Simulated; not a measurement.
# MnF3KLu2Ga6, PBE: a self-consistent calculation at fixed positions

Program: an electronic-structure code (development build), plane waves with its own PAW datasets. The cell is a stack of two films. It was generated, and needn't be a real material.

## Input

Lengths are in Å, energies in eV and positions fractional. Keys for the starting density, mixing and convergence are left out.

```yaml
crystal:
  lattice:
    - [4.260104, 0.005637, -0.005252]
    - [0.005637, 4.247856, 0.008939]
    - [-0.016269, 0.027691, 13.159156]
  atoms:
    - { symbol: Mn, position: [0.457066, 0.636026, 0.242865] }
    - { symbol: F, position: [0.448744, 0.122674, 0.2425] }
    - { symbol: F, position: [0.439311, 0.629336, 0.081867] }
    - { symbol: F, position: [0.9613, 0.60488, 0.24306] }
    - { symbol: K, position: [0.957778, 0.109079, 0.078105] }
    - { symbol: Lu, position: [0.315601, 0.911524, 0.41104] }
    - { symbol: Lu, position: [0.336535, 0.90564, 0.728558] }
    - { symbol: Ga, position: [0.83434, 0.415034, 0.417866] }
    - { symbol: Ga, position: [0.839285, 0.429199, 0.732294] }
    - { symbol: Ga, position: [0.33294, 0.410457, 0.574883] }
    - { symbol: Ga, position: [0.357566, 0.406305, 0.897766] }
    - { symbol: Ga, position: [0.832729, 0.921644, 0.573394] }
    - { symbol: Ga, position: [0.842044, 0.884672, 0.892181] }
kpoints:
  mp_grid: { grid: [4, 4, 2], shift: [0.0, 0.5, 0.5] }
magnetization:
  spin_polarized: false
scf:
  occupations: { method: fermi_dirac }
  lower_state_search: "off"
hamiltonian:
  pseudopotentials: { kind: paw }
  xc: pbe
basis:
  ecutwfc: 420
```

## Result

- Free energy: -60026.8659 eV per cell, -4617.4512 eV per atom (its zero depends on the PAW datasets)
- Energy extrapolated to zero smearing: -60026.6777 eV per cell
- Valence electrons: 173
- k-points at the start of the run: 16
- Spin: not polarised

Electrons near each atom are the smooth valence density's integral over a sphere (radii in Å: Mn 1.40, F 0.96, K 1.40, Lu 1.40, Ga 1.40). The spheres may overlap, only waves up to 11 Å⁻¹ are summed, and the values aren't ionic charges.

| Atom | Electrons |
|---|---|
| Mn 1 | 14.37 |
| F 2 | 6.68 |
| F 3 | 6.65 |
| F 4 | 6.67 |
| K 5 | 7.89 |
| Lu 6 | 22.95 |
| Lu 7 | 22.92 |
| Ga 8 | 11.92 |
| Ga 9 | 11.97 |
| Ga 10 | 11.98 |
| Ga 11 | 11.80 |
| Ga 12 | 11.97 |
| Ga 13 | 11.90 |

Long-wave Fourier components of the smooth valence density, as its integral over the cell times exp(-iG·r), in electrons:

| h k l | d, Å | Re | Im |
|---|---|---|---|
| 0 0 1 | 13.159 | -24.1 | 8.63 |
| 0 0 2 | 6.580 | -16.5 | 11.3 |
| 0 0 3 | 4.386 | -1.25 | -7.52 |
| 1 0 0 | 4.260 | -19.7 | -21.5 |
| 0 1 0 | 4.248 | 6.92 | 21.8 |
| 1 0 -1 | 4.056 | 3.67 | 0.48 |
| 1 0 1 | 4.050 | 0.37 | 16.4 |
| 0 1 1 | 4.047 | -3.86 | 7.21 |
| 0 1 -1 | 4.037 | -13.4 | -13.6 |
| 1 0 -2 | 3.580 | 10.1 | 7.64 |
| 0 1 2 | 3.576 | 1.12 | -8.08 |
| 1 0 2 | 3.572 | 18.0 | 6.40 |
| 0 1 -2 | 3.562 | 7.36 | -16.9 |
| 0 0 4 | 3.290 | 3.36 | 20.8 |

This state isn't known to be the ground state.
